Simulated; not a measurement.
# Ga4F12, r2SCAN: a self-consistent calculation at fixed positions

Program: an electronic-structure code (development build), plane waves with its own PAW datasets. The cell is a slab in vacuum. It was generated, and needn't be a real material.

## Input

Lengths are in Å, energies in eV and positions fractional. Keys for the starting density, mixing and convergence are left out.

```yaml
crystal:
  lattice:
    - [5.188586, 0.0, 0.0]
    - [2.715338, 4.518459, 0.0]
    - [0.0, 0.0, 25.14658416]
  atoms:
    - { symbol: Ga, position: [0.865131, 0.926533, 0.38237381] }
    - { symbol: Ga, position: [0.495699, 0.643937, 0.55398781] }
    - { symbol: Ga, position: [0.209169, 0.245145, 0.46818443] }
    - { symbol: Ga, position: [0.820217, 0.990856, 0.63261791] }
    - { symbol: F, position: [0.447874, 0.162713, 0.40932528] }
    - { symbol: F, position: [0.143587, 0.822894, 0.57145643] }
    - { symbol: F, position: [0.979525, 0.066212, 0.44265442] }
    - { symbol: F, position: [0.643742, 0.77061, 0.60642584] }
    - { symbol: F, position: [0.831194, 0.257252, 0.33801808] }
    - { symbol: F, position: [0.46782, 0.961991, 0.51227952] }
    - { symbol: F, position: [0.282454, 0.722882, 0.36133585] }
    - { symbol: F, position: [0.917137, 0.433344, 0.52841758] }
    - { symbol: F, position: [0.401311, 0.46478, 0.49543435] }
    - { symbol: F, position: [0.017135, 0.213347, 0.66198192] }
    - { symbol: F, position: [0.956829, 0.578943, 0.42474255] }
    - { symbol: F, position: [0.586684, 0.32209, 0.59527617] }
kpoints:
  mp_grid: { grid: [4, 4, 1], shift: [0.5, 0.0, 0.0] }
magnetization:
  spin_polarized: false
scf:
  occupations: { method: gaussian, width: 0.0179 }
  lower_state_search: "off"
hamiltonian:
  pseudopotentials: { kind: paw }
  xc: r2scan
efield:
  axis: 3
  dipole_correction: true
basis:
  ecutwfc: 500
```

## Result

- Free energy: -24880.9648 eV per cell, -1555.0603 eV per atom (its zero depends on the PAW datasets)
- Energy extrapolated to zero smearing: -24880.9620 eV per cell
- Valence electrons: 136
- k-points at the start of the run: 8
- Spin: not polarised

Electrons near each atom are the smooth valence density's integral over a sphere (radii in Å: Ga 1.40, F 0.96). The spheres may overlap, only waves up to 11 Å⁻¹ are summed, and the values aren't ionic charges.

| Atom | Electrons |
|---|---|
| Ga 1 | 12.31 |
| Ga 2 | 14.11 |
| Ga 3 | 13.08 |
| Ga 4 | 12.20 |
| F 5 | 6.77 |
| F 6 | 6.88 |
| F 7 | 6.77 |
| F 8 | 6.78 |
| F 9 | 6.58 |
| F 10 | 6.82 |
| F 11 | 6.62 |
| F 12 | 6.76 |
| F 13 | 6.77 |
| F 14 | 6.62 |
| F 15 | 6.76 |
| F 16 | 6.83 |

Long-wave Fourier components of the smooth valence density, as its integral over the cell times exp(-iG·r), in electrons:

| h k l | d, Å | Re | Im |
|---|---|---|---|
| 0 0 1 | 25.147 | -112 | 0.61 |
| 0 0 2 | 12.573 | 54.7 | -1.29 |
| 0 0 3 | 8.382 | 0.30 | 2.02 |
| 0 0 4 | 6.287 | -26.1 | -2.57 |
| 0 0 5 | 5.029 | 20.3 | 2.64 |
| 1 1 0 | 4.551 | 11.9 | 0.65 |
| 0 1 0 | 4.519 | 12.1 | -4.64 |
| 1 1 1 | 4.479 | 1.94 | 1.14 |
| 1 1 -1 | 4.479 | -12.3 | -0.33 |
| 1 0 0 | 4.447 | 6.93 | 7.24 |
| 0 1 1 | 4.447 | -8.97 | 2.73 |
| 0 1 -1 | 4.447 | -3.54 | 2.60 |
| 1 0 1 | 4.379 | -7.87 | -7.62 |
| 1 0 -1 | 4.379 | 5.14 | 5.12 |

This state isn't known to be the ground state.
